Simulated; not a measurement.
# Nb2Br4In4, r2SCAN: a self-consistent calculation at fixed positions

Program: an electronic-structure code (development build), plane waves with its own PAW datasets. The cell is a slab in vacuum. It was generated, and needn't be a real material.

## Input

Lengths are in Å, energies in eV and positions fractional. Keys for the starting density, mixing and convergence are left out.

```yaml
crystal:
  lattice:
    - [6.680265, 0.0, 0.0]
    - [1.287616, -7.0835, 0.0]
    - [0.0, 0.0, 21.17757733]
  atoms:
    - { symbol: Nb, position: [0.54884, 0.137248, 0.52742006] }
    - { symbol: Nb, position: [0.135043, 0.173958, 0.5896017] }
    - { symbol: Br, position: [0.523191, 0.823679, 0.4489098] }
    - { symbol: Br, position: [0.758313, 0.410805, 0.55477404] }
    - { symbol: Br, position: [0.652249, 0.252678, 0.40934333] }
    - { symbol: Br, position: [0.933533, 0.90377, 0.56596739] }
    - { symbol: In, position: [0.257099, 0.460547, 0.52002104] }
    - { symbol: In, position: [0.395132, 0.855279, 0.59863209] }
    - { symbol: In, position: [0.183448, 0.21109, 0.45163571] }
    - { symbol: In, position: [0.060819, 0.893377, 0.40136791] }
kpoints:
  mp_grid: { grid: [3, 3, 1], shift: [0.0, 0.0, 0.0] }
magnetization:
  spin_polarized: false
scf:
  occupations: { method: fermi_dirac, width: 0.0224 }
  lower_state_search: "off"
hamiltonian:
  pseudopotentials: { kind: paw }
  xc: r2scan
efield:
  axis: 3
  dipole_correction: true
basis:
  ecutwfc: 500
```

## Result

- Free energy: -42743.2773 eV per cell, -4274.3277 eV per atom (its zero depends on the PAW datasets)
- Energy extrapolated to zero smearing: -42743.2691 eV per cell
- Valence electrons: 106
- k-points at the start of the run: 5
- Spin: not polarised

Electrons near each atom are the smooth valence density's integral over a sphere (radii in Å: Nb 1.40, Br 1.40, In 1.40). The spheres may overlap, only waves up to 11 Å⁻¹ are summed, and the values aren't ionic charges.

| Atom | Electrons |
|---|---|
| Nb 1 | 11.15 |
| Nb 2 | 11.25 |
| Br 3 | 6.06 |
| Br 4 | 6.11 |
| Br 5 | 6.07 |
| Br 6 | 6.12 |
| In 7 | 11.62 |
| In 8 | 11.44 |
| In 9 | 11.62 |
| In 10 | 11.27 |

Long-wave Fourier components of the smooth valence density, as its integral over the cell times exp(-iG·r), in electrons:

| h k l | d, Å | Re | Im |
|---|---|---|---|
| 0 0 1 | 21.178 | -94.3 | 5.97 |
| 0 0 2 | 10.589 | 64.2 | -10.2 |
| 0 1 0 | 7.083 | 22.5 | -16.9 |
| 0 0 3 | 7.059 | -27.3 | 11.9 |
| 0 1 1 | 6.718 | -17.4 | 17.1 |
| 0 1 -1 | 6.718 | -18.9 | 16.6 |
| 1 0 0 | 6.573 | -1.43 | -24.0 |
| 1 0 1 | 6.277 | 6.15 | 16.5 |
| 1 0 -1 | 6.277 | -1.41 | 26.1 |
| 0 1 2 | 5.888 | 5.39 | -16.5 |
| 0 1 -2 | 5.888 | 8.37 | -16.6 |
| 1 0 2 | 5.584 | -10.0 | -6.96 |
| 1 0 -2 | 5.584 | 0.40 | -21.8 |
| 1 1 0 | 5.315 | -1.62 | -5.33 |

This state isn't known to be the ground state.
